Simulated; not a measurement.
# H4S2, a composed functional: a self-consistent calculation at fixed positions

Program: an electronic-structure code (development build), plane waves with its own PAW datasets. The cell is a known structure type with other elements put in, at an estimated volume, with no exact symmetry. It was generated, and needn't be a real material.

## Input

Lengths are in Å, energies in eV and positions fractional. Keys for the starting density, mixing and convergence are left out.

```yaml
crystal:
  lattice:
    - [-2.92793403, 6.01709589, 3.00770791]
    - [2.733862, -0.03549429, 2.88462446]
    - [2.77177537, 2.96717245, -0.07340766]
  atoms:
    - { symbol: H, position: [0.131847, 0.442779, 0.261903] }
    - { symbol: H, position: [0.643633, 0.895024, 0.276412] }
    - { symbol: H, position: [0.351249, 0.155673, 0.820977] }
    - { symbol: H, position: [0.869815, 0.666109, 0.76703] }
    - { symbol: S, position: [0.964144, 0.993322, 0.031224] }
    - { symbol: S, position: [0.504834, 0.505719, 0.98146] }
kpoints:
  mp_grid: { grid: [3, 5, 5], shift: [0.5, 0.0, 0.5] }
magnetization:
  spin_polarized: false
scf:
  occupations: { method: fermi_dirac }
  lower_state_search: "off"
hamiltonian:
  pseudopotentials: { kind: paw }
  xc: { exchange: pbe, correlation: pbe }
basis:
  ecutwfc: 420
```

## Result

- Free energy: -1859.0681 eV per cell, -309.8447 eV per atom (its zero depends on the PAW datasets)
- Energy extrapolated to zero smearing: -1859.0560 eV per cell
- Valence electrons: 16
- k-points at the start of the run: 38
- Spin: not polarised

Electrons near each atom are the smooth valence density's integral over a sphere (radii in Å: H 0.66, S 1.32). The spheres may overlap, only waves up to 11 Å⁻¹ are summed, and the values aren't ionic charges.

| Atom | Electrons |
|---|---|
| H 1 | 0.38 |
| H 2 | 0.39 |
| H 3 | 0.39 |
| H 4 | 0.39 |
| S 5 | 4.81 |
| S 6 | 4.80 |

Long-wave Fourier components of the smooth valence density, as the integral over the cell of the density times exp(-iG·r), in electrons:

| h k l | d, Å | Re | Im |
|---|---|---|---|
| 1 0 0 | 6.872 | -0.02 | 1.26 |
| 1 0 1 | 3.584 | -0.04 | -0.37 |
| 0 1 0 | 3.509 | -0.07 | 0.45 |
| 2 0 0 | 3.436 | 5.45 | 1.18 |
| 0 0 1 | 3.398 | 6.12 | -0.28 |
| 0 1 1 | 3.350 | 0.12 | -0.82 |
| 1 -1 0 | 3.336 | 5.96 | 0.56 |
| 1 1 1 | 3.282 | 5.82 | 0.38 |
| 2 0 1 | 2.996 | 2.90 | 1.27 |
| 1 1 0 | 2.950 | 2.81 | 1.08 |
| 1 -1 -1 | 2.799 | 2.53 | -0.32 |
| 1 0 -1 | 2.694 | -0.22 | 0.91 |
| 2 1 1 | 2.683 | -0.08 | 0.56 |
| 2 -1 0 | 2.665 | -0.33 | 0.90 |

This state isn't known to be the ground state.
